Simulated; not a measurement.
# MnI2Cl2, r2SCAN: a self-consistent calculation at fixed positions

Program: an electronic-structure code (development build), plane waves with its own PAW datasets. The system is an isolated atom, molecule or cluster in a periodic box.

## Input

Lengths are in Å, energies in eV and positions fractional. Keys for the starting density, mixing and convergence are left out.

```yaml
crystal:
  lattice:
    - [14.095475, 0.0, 0.0]
    - [0.0, 14.546884, 0.0]
    - [0.0, 0.0, 14.369654]
  atoms:
    - { symbol: Mn, position: [0.525469852, 0.468651298, 0.509703307], spin: 4.5 }
    - { symbol: I, position: [0.376819094, 0.3651259, 0.517350938] }
    - { symbol: I, position: [0.478087078, 0.6348741, 0.52493943] }
    - { symbol: Cl, position: [0.598514944, 0.441460372, 0.369629217] }
    - { symbol: Cl, position: [0.623180906, 0.428311313, 0.630370783] }
kpoints:
  mp_grid: { grid: [1, 1, 1], shift: [0.0, 0.0, 0.0] }
magnetization:
  spin_polarized: true
scf:
  occupations: { method: gaussian, width: 0.063 }
hamiltonian:
  pseudopotentials: { kind: paw }
  xc: r2scan
basis:
  ecutwfc: 500
```

## Result

- Free energy: -21129.4436 eV per cell, -4225.8887 eV per atom (its zero depends on the PAW datasets)
- Energy extrapolated to zero smearing: -21129.4434 eV per cell
- Valence electrons: 63
- k-points at the start of the run: 1
- Spin: collinear
- Total spin moment of the cell: about 3.0 μB

Electrons near each atom are the smooth valence density's integral over a sphere (radii in Å: Mn 1.40, I 1.40, Cl 1.28). The spheres may overlap, only waves up to 11 Å⁻¹ are summed, and the values aren't ionic charges. The spin moments are the program's own, from other spheres that don't overlap.

| Atom | Electrons | Spin moment, μB |
|---|---|---|
| Mn 1 | 14.17 | 3.36 |
| I 2 | 15.01 | -0.16 |
| I 3 | 15.04 | -0.13 |
| Cl 4 | 6.14 | -0.04 |
| Cl 5 | 6.13 | -0.05 |

Long-wave Fourier components of the smooth valence density, as its integral over the cell times exp(-iG·r), in electrons:

| h k l | d, Å | Re | Im |
|---|---|---|---|
| 0 1 0 | 14.547 | -48.8 | -8.33 |
| 0 0 1 | 14.370 | -56.6 | 5.24 |
| 1 0 0 | 14.095 | -53.0 | -2.64 |
| 0 1 1 | 10.223 | 43.4 | 2.98 |
| 0 1 -1 | 10.223 | 43.4 | 10.0 |
| 1 1 0 | 10.123 | 38.4 | 2.39 |
| 1 -1 0 | 10.123 | 44.2 | -4.63 |
| 1 0 1 | 10.062 | 48.9 | 1.11 |
| 1 0 -1 | 10.062 | 47.2 | 9.30 |
| 1 1 1 | 8.276 | -33.2 | -1.01 |
| 1 1 -1 | 8.276 | -33.5 | -6.05 |
| 1 -1 1 | 8.276 | -42.1 | 3.83 |
| 1 -1 -1 | 8.276 | -39.9 | -1.86 |
| 0 2 0 | 7.273 | 17.5 | 14.4 |

This state isn't known to be the ground state.
